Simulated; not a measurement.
# Li4Co3Pt, a composed functional: a self-consistent calculation at fixed positions

Program: an electronic-structure code (development build), plane waves with its own PAW datasets. The cell is a crystal's, with a point defect. It was generated, and needn't be a real material.

## Input

Lengths are in Å, energies in eV and positions fractional. Keys for the starting density, mixing and convergence are left out.

```yaml
crystal:
  lattice:
    - [2.79417, 0.11927, -2.805864]
    - [0.110751, 5.703183, -0.127788]
    - [2.883564, -0.008518, 2.895258]
  atoms:
    - { symbol: Li, position: [0.015923, 0.976839, 0.02265] }
    - { symbol: Li, position: [0.040573, 0.462894, 0.006238] }
    - { symbol: Li, position: [0.478104, 0.9699, 0.493217] }
    - { symbol: Li, position: [0.46949, 0.505911, 0.490907] }
    - { symbol: Co, position: [0.038366, 0.2622, 0.465773] }
    - { symbol: Pt, position: [0.01053, 0.734083, 0.530212] }
    - { symbol: Co, position: [0.525083, 0.242999, 0.027459] }
    - { symbol: Co, position: [0.485654, 0.764482, 0.980959] }
kpoints:
  mp_grid: { grid: [5, 3, 5], shift: [0.0, 0.5, 0.0] }
magnetization:
  spin_polarized: false
scf:
  occupations: { method: methfessel_paxton, width: 0.0536 }
  lower_state_search: "off"
hamiltonian:
  pseudopotentials: { kind: paw }
  xc: { exchange: b88, correlation: lyp }
basis:
  ecutwfc: 420
```

## Result

- Free energy: -28769.7620 eV per cell, -3596.2203 eV per atom (its zero depends on the PAW datasets)
- Energy extrapolated to zero smearing: -28769.7612 eV per cell
- Valence electrons: 81
- k-points at the start of the run: 38
- Spin: not polarised

Electrons near each atom are the smooth valence density's integral over a sphere (radii in Å: Li 1.40, Co 1.39, Pt 1.40). The spheres may overlap, only waves up to 11 Å⁻¹ are summed, and the values aren't ionic charges.

| Atom | Electrons |
|---|---|
| Li 1 | 3.60 |
| Li 2 | 3.58 |
| Li 3 | 3.60 |
| Li 4 | 3.80 |
| Co 5 | 16.49 |
| Pt 6 | 17.10 |
| Co 7 | 16.44 |
| Co 8 | 16.51 |

Long-wave Fourier components of the smooth valence density, as its integral over the cell times exp(-iG·r), in electrons:

| h k l | d, Å | Re | Im |
|---|---|---|---|
| 0 1 0 | 5.696 | -0.65 | 0.30 |
| 0 0 1 | 4.086 | 0.97 | -1.91 |
| 1 0 0 | 3.954 | -1.05 | -4.89 |
| 1 1 0 | 3.343 | -3.00 | -0.98 |
| 0 1 -1 | 3.326 | 12.9 | 0.86 |
| 0 1 1 | 3.314 | -4.90 | 0.60 |
| 1 -1 0 | 3.161 | -4.59 | 2.59 |
| 0 2 0 | 2.848 | -39.5 | 2.92 |
| 1 0 -1 | 2.847 | -38.5 | 4.43 |
| 1 0 1 | 2.836 | -38.6 | 4.17 |
| 1 1 -1 | 2.595 | 5.78 | 1.58 |
| 1 1 1 | 2.580 | 4.29 | 2.17 |
| 1 -1 -1 | 2.501 | -5.26 | -1.55 |
| 1 -1 1 | 2.499 | -3.64 | -3.00 |

This state isn't known to be the ground state.
